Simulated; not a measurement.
# CsCl3Sn, BLYP with spin-orbit coupling: a self-consistent calculation at fixed positions

Program: an electronic-structure code (development build), plane waves with its own PAW datasets. The cell is a known structure type with other elements put in, at an estimated volume. It was generated, and needn't be a real material.

## Input

Lengths are in Å, energies in eV and positions fractional. Keys for the starting density, mixing and convergence are left out.

```yaml
crystal:
  lattice:
    - [5.69903, 0.0, 0.0]
    - [0.0, 5.69903, 0.0]
    - [0.0, 0.0, 5.69903]
  atoms:
    - { symbol: Cs, position: [0.0, 0.0, 0.0] }
    - { symbol: Cl, position: [0.0, 0.5, 0.5] }
    - { symbol: Cl, position: [0.5, 0.0, 0.5] }
    - { symbol: Cl, position: [0.5, 0.5, 0.0] }
    - { symbol: Sn, position: [0.5, 0.5, 0.5] }
kpoints:
  mp_grid: { grid: [3, 3, 3], shift: [0.5, 0.5, 0.5] }
magnetization:
  noncollinear: true
  spin_orbit: true
scf:
  occupations: { method: fermi_dirac }
hamiltonian:
  pseudopotentials: { kind: paw_fr }
  xc: blyp
basis:
  ecutwfc: 420
```

## Result

- Free energy: -14997.7782 eV per cell, -2999.5556 eV per atom (its zero depends on the PAW datasets)
- Energy extrapolated to zero smearing: -14997.7778 eV per cell
- Valence electrons: 44
- k-points at the start of the run: 4
- Spin: spinor wavefunctions, with every site's spin moment under 0.01 μB

Electrons near each atom are the smooth valence density's integral over a sphere (radii in Å: Cs 1.40, Cl 1.28, Sn 1.40). The spheres may overlap, only waves up to 11 Å⁻¹ are summed, and the values aren't ionic charges.

| Atom | Electrons |
|---|---|
| Cs 1 | 6.65 |
| Cl 2 | 6.19 |
| Cl 3 | 6.19 |
| Cl 4 | 6.19 |
| Sn 5 | 11.93 |

Long-wave Fourier components of the smooth valence density, as its integral over the cell times exp(-iG·r), in electrons:

| h k l | d, Å | Re | Im |
|---|---|---|---|
| 0 0 1 | 5.699 | -11.1 | 0.00 |
| 0 1 0 | 5.699 | -11.1 | 0.00 |
| 1 0 0 | 5.699 | -11.1 | 0.00 |
| 0 1 1 | 4.030 | 9.64 | 0.00 |
| 0 1 -1 | 4.030 | 9.64 | 0.00 |
| 1 0 1 | 4.030 | 9.64 | 0.00 |
| 1 0 -1 | 4.030 | 9.64 | 0.00 |
| 1 1 0 | 4.030 | 9.64 | 0.00 |
| 1 -1 0 | 4.030 | 9.64 | 0.00 |
| 1 1 1 | 3.290 | 6.86 | 0.00 |
| 1 1 -1 | 3.290 | 6.86 | 0.00 |
| 1 -1 1 | 3.290 | 6.86 | 0.00 |
| 1 -1 -1 | 3.290 | 6.86 | 0.00 |
| 0 0 2 | 2.849 | 20.3 | 0.00 |

This state isn't known to be the ground state.
